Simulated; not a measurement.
# Bi4TlS3Br4, PBE with spin-orbit coupling: a self-consistent calculation at fixed positions

Program: an electronic-structure code (development build), plane waves with its own PAW datasets. The cell is a crystal's, with a point defect. It was generated, and needn't be a real material.

## Input

Lengths are in Å, energies in eV and positions fractional. Keys for the starting density, mixing and convergence are left out.

```yaml
crystal:
  lattice:
    - [8.161529, -0.049886, -0.011385]
    - [-0.060336, 9.845754, 0.01086]
    - [-0.005693, 0.00449, 4.057882]
  atoms:
    - { symbol: Bi, position: [0.122847, 0.139104, 0.261037] }
    - { symbol: Bi, position: [0.846055, 0.854457, 0.737907] }
    - { symbol: Bi, position: [0.648871, 0.371653, 0.249516] }
    - { symbol: Bi, position: [0.358776, 0.642103, 0.756921] }
    - { symbol: Tl, position: [0.811036, 0.042709, 0.236816] }
    - { symbol: S, position: [0.204831, 0.968508, 0.772045] }
    - { symbol: S, position: [0.297739, 0.459763, 0.272586] }
    - { symbol: S, position: [0.702467, 0.543493, 0.73597] }
    - { symbol: Br, position: [0.483377, 0.817839, 0.260805] }
    - { symbol: Br, position: [0.506023, 0.175445, 0.765093] }
    - { symbol: Br, position: [0.96873, 0.687854, 0.24994] }
    - { symbol: Br, position: [0.031051, 0.311345, 0.766463] }
kpoints:
  mp_grid: { grid: [3, 2, 5], shift: [0.0, 0.5, 0.0] }
magnetization:
  noncollinear: true
  spin_orbit: true
scf:
  occupations: { method: cold, width: 0.119 }
hamiltonian:
  pseudopotentials: { kind: paw_fr }
  xc: pbe
basis:
  ecutwfc: 420
```

## Result

- Free energy: -75074.2677 eV per cell, -6256.1890 eV per atom (its zero depends on the PAW datasets)
- Energy extrapolated to zero smearing: -75074.2684 eV per cell
- Valence electrons: 119
- k-points at the start of the run: 15
- Spin: spinor wavefunctions, with every site's spin moment under 0.01 μB

Electrons near each atom are the smooth valence density's integral over a sphere (radii in Å: Bi 1.40, Tl 1.40, S 1.32, Br 1.40). The spheres may overlap, only waves up to 11 Å⁻¹ are summed, and the values aren't ionic charges.

| Atom | Electrons |
|---|---|
| Bi 1 | 12.86 |
| Bi 2 | 12.88 |
| Bi 3 | 12.69 |
| Bi 4 | 12.67 |
| Tl 5 | 11.47 |
| S 6 | 5.16 |
| S 7 | 5.15 |
| S 8 | 5.21 |
| Br 9 | 6.08 |
| Br 10 | 6.03 |
| Br 11 | 6.08 |
| Br 12 | 6.12 |

Long-wave Fourier components of the smooth valence density, as its integral over the cell times exp(-iG·r), in electrons:

| h k l | d, Å | Re | Im |
|---|---|---|---|
| 0 1 0 | 9.845 | 6.16 | -0.75 |
| 1 0 0 | 8.161 | 3.34 | 7.35 |
| 1 -1 0 | 6.321 | 19.5 | 7.74 |
| 1 1 0 | 6.246 | 18.9 | 1.82 |
| 0 2 0 | 4.923 | -0.95 | -3.74 |
| 1 -2 0 | 4.238 | 20.5 | 6.80 |
| 1 2 0 | 4.192 | -20.1 | 1.89 |
| 2 0 0 | 4.080 | -7.87 | 4.35 |
| 0 0 1 | 4.058 | -0.05 | -5.07 |
| 2 -1 0 | 3.786 | 28.2 | 5.26 |
| 0 1 1 | 3.755 | -18.8 | -4.90 |
| 2 1 0 | 3.753 | -30.5 | 2.26 |
| 0 1 -1 | 3.749 | 20.2 | 3.36 |
| 1 0 -1 | 3.638 | -5.98 | 3.75 |

This state isn't known to be the ground state.
